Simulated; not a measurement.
# H7Li2B2, revPBE: a self-consistent calculation at fixed positions

Program: an electronic-structure code (development build), plane waves with its own PAW datasets. The cell is a crystal's, with a point defect. It was generated, and needn't be a real material.

## Input

Lengths are in Å, energies in eV and positions fractional. Keys for the starting density, mixing and convergence are left out.

```yaml
crystal:
  lattice:
    - [-6.593651, -0.003692, 0.026847]
    - [-0.012533, -2.700048, 2.719881]
    - [-0.009495, 2.695625, 2.715445]
  atoms:
    - { symbol: H, position: [0.724983, 0.194531, 0.760273] }
    - { symbol: H, position: [0.25916, 0.761483, 0.208548] }
    - { symbol: Li, position: [0.985015, 0.011486, 0.016135] }
    - { symbol: Li, position: [0.503769, 0.003482, 0.004896] }
    - { symbol: B, position: [0.754181, 0.010435, 0.4964] }
    - { symbol: B, position: [0.241556, 0.490705, 0.018129] }
    - { symbol: H, position: [0.08566, 0.476228, 0.827572] }
    - { symbol: H, position: [0.596992, 0.808062, 0.455991] }
    - { symbol: H, position: [0.397373, 0.466338, 0.805456] }
    - { symbol: H, position: [0.753038, 0.246252, 0.251237] }
    - { symbol: H, position: [0.245823, 0.242965, 0.238255] }
kpoints:
  mp_grid: { grid: [3, 5, 5], shift: [0.5, 0.5, 0.5] }
magnetization:
  spin_polarized: false
scf:
  occupations: { method: cold, width: 0.0141 }
  lower_state_search: "off"
hamiltonian:
  pseudopotentials: { kind: paw }
  xc: revpbe
total_charge: -1
basis:
  ecutwfc: 420
```

## Result

- Free energy: -835.1062 eV per cell, -75.9187 eV per atom (its zero depends on the PAW datasets)
- Energy extrapolated to zero smearing: -835.1062 eV per cell
- Valence electrons: 20
- k-points at the start of the run: 38
- Spin: not polarised

Electrons near each atom are the smooth valence density's integral over a sphere (radii in Å: H 0.66, Li 1.40, B 1.15). The spheres may overlap, only waves up to 11 Å⁻¹ are summed, and the values aren't ionic charges.

| Atom | Electrons |
|---|---|
| H 1 | 0.79 |
| H 2 | 0.76 |
| Li 3 | 2.80 |
| Li 4 | 2.81 |
| B 5 | 3.19 |
| B 6 | 3.45 |
| H 7 | 0.76 |
| H 8 | 0.74 |
| H 9 | 0.74 |
| H 10 | 0.75 |
| H 11 | 0.77 |

Long-wave Fourier components of the smooth valence density, as its integral over the cell times exp(-iG·r), in electrons:

| h k l | d, Å | Re | Im |
|---|---|---|---|
| 1 0 0 | 6.593 | -0.57 | -0.03 |
| 0 1 0 | 3.832 | 3.34 | -1.51 |
| 0 0 1 | 3.826 | 4.09 | -0.92 |
| 1 1 0 | 3.323 | 0.59 | 4.36 |
| 1 0 1 | 3.316 | -0.09 | -4.25 |
| 1 -1 0 | 3.304 | -1.15 | 5.25 |
| 1 0 -1 | 3.302 | 1.32 | -4.07 |
| 2 0 0 | 3.297 | -1.50 | -0.50 |
| 0 1 1 | 2.718 | 0.63 | -2.04 |
| 0 1 -1 | 2.698 | 0.08 | 0.40 |
| 1 1 1 | 2.520 | -0.74 | 0.54 |
| 2 1 0 | 2.507 | 3.04 | 1.37 |
| 1 -1 -1 | 2.505 | 0.01 | 0.15 |
| 2 0 1 | 2.504 | 2.98 | 2.02 |

This state isn't known to be the ground state.
